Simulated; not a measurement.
# Bi4Ce2Si2, a composed functional: a self-consistent calculation at fixed positions

Program: an electronic-structure code (development build), plane waves with its own PAW datasets. The cell is a known structure type with other elements put in, at an estimated volume. It was generated, and needn't be a real material.

## Input

Lengths are in Å, energies in eV and positions fractional. Keys for the starting density, mixing and convergence are left out.

```yaml
crystal:
  lattice:
    - [4.606842, 0.0, 0.0]
    - [0.0, 4.606842, 0.0]
    - [0.0, 0.0, 9.891894]
  atoms:
    - { symbol: Bi, position: [0.25, 0.25, 0.8189] }
    - { symbol: Bi, position: [0.75, 0.75, 0.1811] }
    - { symbol: Ce, position: [0.75, 0.75, 0.7615] }
    - { symbol: Ce, position: [0.25, 0.25, 0.2385] }
    - { symbol: Bi, position: [0.75, 0.25, 0.5] }
    - { symbol: Bi, position: [0.25, 0.75, 0.5] }
    - { symbol: Si, position: [0.75, 0.25, 0.0] }
    - { symbol: Si, position: [0.25, 0.75, 0.0] }
kpoints:
  mp_grid: { grid: [4, 4, 2], shift: [0.0, 0.0, 0.5] }
magnetization:
  spin_polarized: false
scf:
  occupations: { method: fermi_dirac, width: 0.0256 }
  lower_state_search: "off"
hamiltonian:
  pseudopotentials: { kind: paw }
  xc: { exchange: r2scan, correlation: pbesol }
basis:
  ecutwfc: 500
```

## Result

- Free energy: -64186.4480 eV per cell, -8023.3060 eV per atom (its zero depends on the PAW datasets)
- Energy extrapolated to zero smearing: -64186.4320 eV per cell
- Valence electrons: 92
- k-points at the start of the run: 6
- Spin: not polarised

Electrons near each atom are the smooth valence density's integral over a sphere (radii in Å: Bi 1.40, Ce 1.40, Si 1.40). The spheres may overlap, only waves up to 11 Å⁻¹ are summed, and the values aren't ionic charges.

| Atom | Electrons |
|---|---|
| Bi 1 | 12.94 |
| Bi 2 | 12.94 |
| Ce 3 | 9.33 |
| Ce 4 | 9.33 |
| Bi 5 | 12.90 |
| Bi 6 | 12.90 |
| Si 7 | 3.17 |
| Si 8 | 3.17 |

Long-wave Fourier components of the smooth valence density, as its integral over the cell times exp(-iG·r), in electrons:

| h k l | d, Å | Re | Im |
|---|---|---|---|
| 0 0 1 | 9.892 | -7.60 | 0.00 |
| 0 0 2 | 4.946 | -2.80 | 0.00 |
| 0 1 1 | 4.176 | 5.07 | 0.00 |
| 0 1 -1 | 4.176 | -5.07 | 0.00 |
| 1 0 1 | 4.176 | 5.07 | 0.00 |
| 1 0 -1 | 4.176 | -5.07 | 0.00 |
| 0 1 2 | 3.371 | 11.9 | 0.00 |
| 0 1 -2 | 3.371 | -11.9 | 0.00 |
| 1 0 2 | 3.371 | 11.9 | 0.00 |
| 1 0 -2 | 3.371 | -11.9 | 0.00 |
| 0 0 3 | 3.297 | -33.8 | 0.00 |
| 1 1 0 | 3.257 | -7.45 | 0.00 |
| 1 -1 0 | 3.257 | 7.45 | 0.00 |
| 1 1 1 | 3.094 | -21.6 | 0.00 |

This state isn't known to be the ground state.
